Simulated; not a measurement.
# Zn4P6I2, PBE: a self-consistent calculation at fixed positions

Program: an electronic-structure code (development build), plane waves with its own PAW datasets. The cell is a known structure type with other elements put in, then strained and with its atoms displaced. It was generated, and needn't be a real material.

## Input

Lengths are in Å, energies in eV and positions fractional. Keys for the starting density, mixing and convergence are left out.

```yaml
crystal:
  lattice:
    - [3.846132, 4.353968, 0.027894]
    - [3.789999, -4.304397, -0.053453]
    - [1.208071, -0.056853, -6.896313]
  atoms:
    - { symbol: Zn, position: [0.146477, 0.859108, 0.989643] }
    - { symbol: Zn, position: [0.882654, 0.146444, 0.476359] }
    - { symbol: Zn, position: [0.650607, 0.344253, 0.954209] }
    - { symbol: Zn, position: [0.380851, 0.638286, 0.448768] }
    - { symbol: P, position: [0.215155, 0.142408, 0.671949] }
    - { symbol: P, position: [0.101132, 0.205993, 0.168725] }
    - { symbol: P, position: [0.03017, 0.435353, 0.971509] }
    - { symbol: P, position: [0.456863, 0.03778, 0.466564] }
    - { symbol: P, position: [0.449434, 0.370801, 0.243517] }
    - { symbol: P, position: [0.316412, 0.456583, 0.728386] }
    - { symbol: I, position: [0.616832, 0.868953, 0.909065] }
    - { symbol: I, position: [0.85305, 0.605985, 0.430306] }
kpoints:
  mp_grid: { grid: [3, 3, 3], shift: [0.5, 0.0, 0.5] }
magnetization:
  spin_polarized: false
scf:
  occupations: { method: fermi_dirac }
  lower_state_search: "off"
hamiltonian:
  pseudopotentials: { kind: paw }
  xc: pbe
basis:
  ecutwfc: 420
```

## Result

- Free energy: -32835.4322 eV per cell, -2736.2860 eV per atom (its zero depends on the PAW datasets)
- Energy extrapolated to zero smearing: -32835.4316 eV per cell
- Valence electrons: 112
- k-points at the start of the run: 14
- Spin: not polarised

Electrons near each atom are the smooth valence density's integral over a sphere (radii in Å: Zn 1.40, P 1.39, I 1.40). The spheres may overlap, only waves up to 11 Å⁻¹ are summed, and the values aren't ionic charges.

| Atom | Electrons |
|---|---|
| Zn 1 | 11.23 |
| Zn 2 | 11.38 |
| Zn 3 | 11.49 |
| Zn 4 | 11.83 |
| P 5 | 5.22 |
| P 6 | 5.17 |
| P 7 | 5.25 |
| P 8 | 4.83 |
| P 9 | 4.80 |
| P 10 | 5.31 |
| I 11 | 15.14 |
| I 12 | 15.18 |

Long-wave Fourier components of the smooth valence density, as its integral over the cell times exp(-iG·r), in electrons:

| h k l | d, Å | Re | Im |
|---|---|---|---|
| 0 0 1 | 6.891 | -1.06 | 0.40 |
| 1 0 0 | 5.721 | -2.84 | 9.04 |
| 0 1 0 | 5.631 | -3.72 | 5.91 |
| 0 1 1 | 4.705 | 11.5 | 8.70 |
| 1 0 1 | 4.691 | -8.68 | -8.87 |
| 1 -1 0 | 4.328 | -2.31 | 2.49 |
| 1 0 -1 | 4.160 | -7.85 | 5.88 |
| 0 1 -1 | 4.082 | 12.1 | -7.47 |
| 1 1 0 | 3.758 | 7.54 | -7.21 |
| 1 -1 -1 | 3.697 | 0.82 | -9.98 |
| 1 -1 1 | 3.635 | -9.66 | -12.5 |
| 1 1 1 | 3.575 | -0.66 | -0.14 |
| 0 0 2 | 3.446 | 41.5 | 30.0 |
| 0 1 2 | 3.148 | -11.8 | 5.05 |

This state isn't known to be the ground state.
